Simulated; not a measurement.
# P6La6B2C2, PBE: a self-consistent calculation at fixed positions

Program: an electronic-structure code (development build), plane waves with its own PAW datasets. The cell is a known structure type with other elements put in, then strained and with its atoms displaced. It was generated, and needn't be a real material.

## Input

Lengths are in Å, energies in eV and positions fractional. Keys for the starting density, mixing and convergence are left out.

```yaml
crystal:
  lattice:
    - [7.84797, -0.056928, 0.014919]
    - [-0.02694, 3.690067, -0.037519]
    - [-2.01402, -0.09277, 10.504225]
  atoms:
    - { symbol: P, position: [0.640069, 0.748182, 0.578521] }
    - { symbol: P, position: [0.361796, 0.247888, 0.413061] }
    - { symbol: La, position: [0.29191, 0.756205, 0.6013] }
    - { symbol: La, position: [0.734265, 0.213641, 0.41605] }
    - { symbol: P, position: [0.088469, 0.245535, 0.123145] }
    - { symbol: P, position: [0.903447, 0.752856, 0.869759] }
    - { symbol: La, position: [0.62335, 0.278033, 0.80602] }
    - { symbol: La, position: [0.392998, 0.73507, 0.195421] }
    - { symbol: P, position: [0.013352, 0.263072, 0.635268] }
    - { symbol: P, position: [0.958402, 0.743223, 0.36428] }
    - { symbol: La, position: [0.210329, 0.252945, 0.888707] }
    - { symbol: La, position: [0.791837, 0.751421, 0.114669] }
    - { symbol: B, position: [0.535409, 0.251009, 0.038815] }
    - { symbol: B, position: [0.481656, 0.758669, 0.952706] }
    - { symbol: C, position: [0.405495, 0.750191, 0.824744] }
    - { symbol: C, position: [0.613338, 0.248443, 0.185502] }
kpoints:
  mp_grid: { grid: [3, 5, 2], shift: [0.5, 0.0, 0.5] }
magnetization:
  spin_polarized: false
scf:
  occupations: { method: fermi_dirac }
  lower_state_search: "off"
hamiltonian:
  pseudopotentials: { kind: paw }
  xc: pbe
basis:
  ecutwfc: 420
```

## Result

- Free energy: -42852.7367 eV per cell, -2678.2960 eV per atom (its zero depends on the PAW datasets)
- Energy extrapolated to zero smearing: -42852.5770 eV per cell
- Valence electrons: 110
- k-points at the start of the run: 15
- Spin: not polarised

Electrons near each atom are the smooth valence density's integral over a sphere (radii in Å: P 1.39, La 1.40, B 1.15, C 1.06). The spheres may overlap, only waves up to 11 Å⁻¹ are summed, and the values aren't ionic charges.

| Atom | Electrons |
|---|---|
| P 1 | 4.48 |
| P 2 | 4.38 |
| La 3 | 8.45 |
| La 4 | 8.57 |
| P 5 | 4.36 |
| P 6 | 4.40 |
| La 7 | 8.44 |
| La 8 | 8.38 |
| P 9 | 4.29 |
| P 10 | 4.43 |
| La 11 | 8.42 |
| La 12 | 8.48 |
| B 13 | 3.14 |
| B 14 | 3.50 |
| C 15 | 4.21 |
| C 16 | 3.97 |

Long-wave Fourier components of the smooth valence density, as its integral over the cell times exp(-iG·r), in electrons:

| h k l | d, Å | Re | Im |
|---|---|---|---|
| 0 0 1 | 10.506 | 6.32 | 0.66 |
| 1 0 0 | 7.709 | -13.4 | 2.62 |
| 1 0 -1 | 6.856 | -10.4 | -0.33 |
| 1 0 1 | 5.727 | 6.12 | -1.28 |
| 0 0 2 | 5.253 | -1.26 | 0.15 |
| 1 0 -2 | 4.776 | 6.32 | 0.35 |
| 1 0 2 | 4.007 | 2.21 | 0.78 |
| 2 0 -1 | 3.859 | -2.09 | -1.91 |
| 2 0 0 | 3.855 | -7.95 | 2.23 |
| 0 1 0 | 3.689 | -0.15 | 0.20 |
| 0 1 -1 | 3.503 | -3.60 | 1.19 |
| 0 0 3 | 3.502 | -15.3 | 0.45 |
| 0 1 1 | 3.459 | 0.87 | -0.93 |
| 1 0 -3 | 3.439 | -7.84 | -0.57 |

This state isn't known to be the ground state.
